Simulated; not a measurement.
# Ho3In3Nd3, a composed functional: a self-consistent calculation at fixed positions

Program: an electronic-structure code (development build), plane waves with its own PAW datasets. The cell is a known structure type with other elements put in, at an estimated volume. It was generated, and needn't be a real material.

## Input

Lengths are in Å, energies in eV and positions fractional. Keys for the starting density, mixing and convergence are left out.

```yaml
crystal:
  lattice:
    - [7.947682, 0.0, 0.0]
    - [-3.973841, 6.882897, 0.0]
    - [0.0, 0.0, 4.438236]
  atoms:
    - { symbol: Ho, position: [0.0, 0.0, 0.5] }
    - { symbol: In, position: [0.245, 0.0, 0.0] }
    - { symbol: In, position: [0.755, 0.755, 0.0] }
    - { symbol: In, position: [0.0, 0.245, 0.0] }
    - { symbol: Ho, position: [0.3333, 0.6667, 0.0] }
    - { symbol: Ho, position: [0.6667, 0.3333, 0.0] }
    - { symbol: Nd, position: [0.585, 0.0, 0.5] }
    - { symbol: Nd, position: [0.415, 0.415, 0.5] }
    - { symbol: Nd, position: [0.0, 0.585, 0.5] }
kpoints:
  mp_grid: { grid: [3, 3, 4], shift: [0.0, 0.0, 0.5] }
magnetization:
  spin_polarized: false
scf:
  occupations: { method: fermi_dirac }
hamiltonian:
  pseudopotentials: { kind: paw }
  xc: { exchange: r2scan, correlation: pbe }
basis:
  ecutwfc: 500
```

## Result

- Free energy: -72837.8860 eV per cell, -8093.0984 eV per atom (its zero depends on the PAW datasets)
- Energy extrapolated to zero smearing: -72836.8692 eV per cell
- Valence electrons: 144
- k-points at the start of the run: 18 (the crystal's symmetry wasn't imposed)
- Spin: not polarised

Electrons near each atom are the smooth valence density's integral over a sphere (radii in Å: Ho 1.40, In 1.40, Nd 1.40). The spheres may overlap, only waves up to 11 Å⁻¹ are summed, and the values aren't ionic charges.

| Atom | Electrons |
|---|---|
| Ho 1 | 19.10 |
| In 2 | 11.62 |
| In 3 | 11.61 |
| In 4 | 11.62 |
| Ho 5 | 19.05 |
| Ho 6 | 19.05 |
| Nd 7 | 11.58 |
| Nd 8 | 11.58 |
| Nd 9 | 11.58 |

Long-wave Fourier components of the smooth valence density, as its integral over the cell times exp(-iG·r), in electrons:

| h k l | d, Å | Re | Im |
|---|---|---|---|
| 0 1 0 | 6.883 | 3.73 | 0.00 |
| 1 0 0 | 6.883 | 3.73 | 0.00 |
| 1 -1 0 | 6.883 | 3.72 | 0.00 |
| 0 0 1 | 4.438 | 17.9 | 0.00 |
| 1 1 0 | 3.974 | 28.1 | -1.73 |
| 1 -2 0 | 3.974 | 28.1 | -1.73 |
| 2 -1 0 | 3.974 | 28.1 | 1.74 |
| 0 1 1 | 3.730 | -15.2 | 0.00 |
| 0 1 -1 | 3.730 | -15.2 | 0.00 |
| 1 0 1 | 3.730 | -15.2 | -0.02 |
| 1 0 -1 | 3.730 | -15.2 | 0.03 |
| 1 -1 1 | 3.730 | -15.2 | 0.02 |
| 1 -1 -1 | 3.730 | -15.2 | -0.02 |
| 0 2 0 | 3.441 | 6.45 | 0.00 |

This state isn't known to be the ground state.
